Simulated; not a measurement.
# Nb2Si2S2, PBE with spin-orbit coupling: a self-consistent calculation at fixed positions

Program: an electronic-structure code (development build), plane waves with its own PAW datasets. The cell is a known structure type with other elements put in, at an estimated volume. It was generated, and needn't be a real material.

## Input

Lengths are in Å, energies in eV and positions fractional. Keys for the starting density, mixing and convergence are left out.

```yaml
crystal:
  lattice:
    - [0.0, 0.0, 4.60897558]
    - [3.30974308, 0.0, 0.0]
    - [1.65487204, 5.89386663, -2.30448729]
  atoms:
    - { symbol: Nb, position: [0.6188, 0.8812, 0.2376], spin: 1, spin_axis: [0.25299, 0.90104, -0.3523] }
    - { symbol: Nb, position: [0.3812, 0.1188, 0.7624], spin: 1, spin_axis: [0.25299, 0.90104, -0.3523] }
    - { symbol: Si, position: [0.221, 0.5, 0.0] }
    - { symbol: Si, position: [0.779, 0.5, 0.0] }
    - { symbol: S, position: [0.211, 0.789, 0.422] }
    - { symbol: S, position: [0.789, 0.211, 0.578] }
kpoints:
  mp_grid: { grid: [4, 6, 3], shift: [0.5, 0.5, 0.5] }
magnetization:
  noncollinear: true
  spin_orbit: true
scf:
  occupations: { method: fermi_dirac }
hamiltonian:
  pseudopotentials: { kind: paw_fr }
  xc: pbe
basis:
  ecutwfc: 420
```

## Result

- Free energy: -12184.4855 eV per cell, -2030.7476 eV per atom (its zero depends on the PAW datasets)
- Energy extrapolated to zero smearing: -12184.4630 eV per cell
- Valence electrons: 46
- k-points at the start of the run: 36
- Spin: spinor wavefunctions, with every site's spin moment under 0.01 μB

Electrons near each atom are the smooth valence density's integral over a sphere (radii in Å: Nb 1.40, Si 1.40, S 1.32). The spheres may overlap, only waves up to 11 Å⁻¹ are summed, and the values aren't ionic charges.

| Atom | Electrons |
|---|---|
| Nb 1 | 11.72 |
| Nb 2 | 11.72 |
| Si 3 | 4.13 |
| Si 4 | 4.13 |
| S 5 | 5.46 |
| S 6 | 5.46 |

Long-wave Fourier components of the smooth valence density, as its integral over the cell times exp(-iG·r), in electrons:

| h k l | d, Å | Re | Im |
|---|---|---|---|
| 0 0 1 | 5.894 | -0.96 | 0.00 |
| 1 0 0 | 4.293 | -10.9 | 0.00 |
| 1 0 -1 | 4.293 | -10.9 | 0.00 |
| 0 1 1 | 3.187 | 9.33 | 0.00 |
| 0 1 0 | 3.187 | 9.33 | 0.00 |
| 1 0 1 | 2.990 | 5.23 | 0.00 |
| 1 0 -2 | 2.990 | 5.23 | 0.00 |
| 0 0 2 | 2.947 | -8.14 | 0.00 |
| 1 -1 -1 | 2.688 | -7.97 | 0.00 |
| 1 1 0 | 2.688 | -7.97 | 0.00 |
| 0 1 2 | 2.531 | -10.4 | 0.00 |
| 0 1 -1 | 2.531 | -10.4 | 0.00 |
| 1 1 1 | 2.446 | -4.01 | 0.00 |
| 1 -1 -2 | 2.446 | -4.01 | 0.00 |

This state isn't known to be the ground state.
